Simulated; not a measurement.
# Cu3ReSe4, r2SCAN: a self-consistent calculation at fixed positions

Program: an electronic-structure code (development build), plane waves with its own PAW datasets. The cell is a known structure type with other elements put in, then strained and with its atoms displaced. It was generated, and needn't be a real material.

## Input

Lengths are in Å, energies in eV and positions fractional. Keys for the starting density, mixing and convergence are left out.

```yaml
crystal:
  lattice:
    - [0.041841, 5.514608, -0.0918]
    - [5.479182, 0.041841, -0.071958]
    - [2.832204, 2.869686, -5.7267]
  atoms:
    - { symbol: Cu, position: [0.500218, 0.522149, 0.989075] }
    - { symbol: Re, position: [0.01671, 0.010054, 0.989975] }
    - { symbol: Se, position: [0.606036, 0.610765, 0.261163] }
    - { symbol: Se, position: [0.407369, 0.894304, 0.728396] }
    - { symbol: Se, position: [0.122484, 0.124162, 0.259985] }
    - { symbol: Se, position: [0.862191, 0.373057, 0.748726] }
    - { symbol: Cu, position: [0.75454, 0.233906, 0.501361] }
    - { symbol: Cu, position: [0.263431, 0.751945, 0.503589] }
kpoints:
  mp_grid: { grid: [4, 4, 3], shift: [0.5, 0.5, 0.0] }
magnetization:
  spin_polarized: false
scf:
  occupations: { method: fermi_dirac, width: 0.0621 }
  lower_state_search: "off"
hamiltonian:
  pseudopotentials: { kind: paw }
  xc: r2scan
basis:
  ecutwfc: 500
```

## Result

- Free energy: -52687.2425 eV per cell, -6585.9053 eV per atom (its zero depends on the PAW datasets)
- Energy extrapolated to zero smearing: -52687.2161 eV per cell
- Valence electrons: 136
- k-points at the start of the run: 24
- Spin: not polarised

Electrons near each atom are the smooth valence density's integral over a sphere (radii in Å: Cu 1.40, Re 1.40, Se 1.40). The spheres may overlap, only waves up to 11 Å⁻¹ are summed, and the values aren't ionic charges.

| Atom | Electrons |
|---|---|
| Cu 1 | 18.63 |
| Re 2 | 13.45 |
| Se 3 | 15.16 |
| Se 4 | 15.38 |
| Se 5 | 15.21 |
| Se 6 | 15.21 |
| Cu 7 | 18.89 |
| Cu 8 | 18.63 |

Long-wave Fourier components of the smooth valence density, as its integral over the cell times exp(-iG·r), in electrons:

| h k l | d, Å | Re | Im |
|---|---|---|---|
| 0 0 1 | 5.641 | -9.00 | 2.42 |
| 1 0 1 | 5.017 | -6.47 | -2.31 |
| 0 1 1 | 4.977 | -8.08 | 1.94 |
| 1 0 0 | 4.890 | -9.80 | 0.69 |
| 0 1 0 | 4.879 | -2.83 | -0.49 |
| 1 1 1 | 3.914 | -5.97 | -3.67 |
| 1 -1 0 | 3.857 | -5.80 | 5.69 |
| 1 1 2 | 3.280 | 53.8 | 44.1 |
| 1 -1 1 | 3.191 | 53.4 | -45.4 |
| 1 -1 -1 | 3.177 | 53.0 | 42.3 |
| 1 1 0 | 3.155 | 52.8 | -47.9 |
| 1 0 2 | 3.155 | -6.44 | -1.27 |
| 0 1 2 | 3.138 | -2.66 | 0.22 |
| 0 1 -1 | 3.064 | -9.10 | -0.52 |

This state isn't known to be the ground state.
